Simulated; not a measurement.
# O8Zn2Ag4Ge2, PBE: a self-consistent calculation at fixed positions

Program: an electronic-structure code (development build), plane waves with its own PAW datasets. The cell is strained, with displaced atoms. It was generated, and needn't be a real material. It carries a charge of -2 e.

## Input

Lengths are in Å, energies in eV and positions fractional. Keys for the starting density, mixing and convergence are left out.

```yaml
crystal:
  lattice:
    - [7.218318, 0.057206, 0.084665]
    - [0.045032, 5.596463, -0.021834]
    - [0.089266, -0.021219, 5.422927]
  atoms:
    - { symbol: O, position: [0.259709, 0.771634, 0.287536] }
    - { symbol: O, position: [0.754879, 0.233538, 0.81987] }
    - { symbol: Zn, position: [0.006245, 0.198967, 0.986553] }
    - { symbol: Zn, position: [0.530539, 0.763863, 0.538144] }
    - { symbol: O, position: [0.749872, 0.644105, 0.408325] }
    - { symbol: O, position: [0.270518, 0.352011, 0.891765] }
    - { symbol: O, position: [0.574654, 0.091679, 0.337087] }
    - { symbol: O, position: [0.019468, 0.927674, 0.945691] }
    - { symbol: Ag, position: [0.782017, 0.699956, 0.010512] }
    - { symbol: Ag, position: [0.218708, 0.299485, 0.521108] }
    - { symbol: Ge, position: [0.216616, 0.687669, 0.040166] }
    - { symbol: Ge, position: [0.766045, 0.311711, 0.534684] }
    - { symbol: O, position: [0.923085, 0.134796, 0.319139] }
    - { symbol: O, position: [0.428652, 0.829072, 0.803319] }
    - { symbol: Ag, position: [0.495204, 0.167609, 0.018566] }
    - { symbol: Ag, position: [0.008349, 0.791626, 0.521246] }
kpoints:
  mp_grid: { grid: [3, 3, 4], shift: [0.5, 0.0, 0.5] }
magnetization:
  spin_polarized: false
scf:
  occupations: { method: gaussian, width: 0.0142 }
hamiltonian:
  pseudopotentials: { kind: paw }
  xc: pbe
total_charge: -2
basis:
  ecutwfc: 420
```

## Result

- Free energy: -50093.5175 eV per cell, -3130.8448 eV per atom (its zero depends on the PAW datasets)
- Energy extrapolated to zero smearing: -50093.5172 eV per cell
- Valence electrons: 178
- k-points at the start of the run: 18
- Spin: not polarised

Electrons near each atom are the smooth valence density's integral over a sphere (radii in Å: O 0.95, Zn 1.40, Ag 1.40, Ge 1.40). The spheres may overlap, only waves up to 11 Å⁻¹ are summed, and the values aren't ionic charges.

| Atom | Electrons |
|---|---|
| O 1 | 6.05 |
| O 2 | 5.88 |
| Zn 3 | 13.11 |
| Zn 4 | 12.61 |
| O 5 | 5.72 |
| O 6 | 5.67 |
| O 7 | 5.67 |
| O 8 | 5.95 |
| Ag 9 | 18.08 |
| Ag 10 | 18.03 |
| Ge 11 | 14.88 |
| Ge 12 | 14.33 |
| O 13 | 5.69 |
| O 14 | 5.78 |
| Ag 15 | 18.59 |
| Ag 16 | 18.18 |

Long-wave Fourier components of the smooth valence density, as the integral over the cell of the density times exp(-iG·r), in electrons:

| h k l | d, Å | Re | Im |
|---|---|---|---|
| 1 0 0 | 7.215 | 10.6 | 2.50 |
| 0 1 0 | 5.596 | 7.97 | 2.12 |
| 0 0 1 | 5.421 | 2.93 | 1.77 |
| 1 1 0 | 4.457 | -5.30 | 9.14 |
| 1 0 1 | 4.394 | -6.30 | -2.65 |
| 1 -1 0 | 4.388 | -0.26 | -6.63 |
| 1 0 -1 | 4.277 | -7.03 | -1.35 |
| 0 1 -1 | 3.910 | 1.44 | 2.57 |
| 0 1 1 | 3.878 | 13.1 | -4.18 |
| 2 0 0 | 3.608 | -5.78 | -1.96 |
| 1 1 1 | 3.462 | 3.50 | 8.42 |
| 1 -1 1 | 3.451 | -8.13 | -2.00 |
| 1 1 -1 | 3.424 | -7.90 | 10.6 |
| 1 -1 -1 | 3.372 | 1.37 | -10.8 |

This state isn't known to be the ground state.
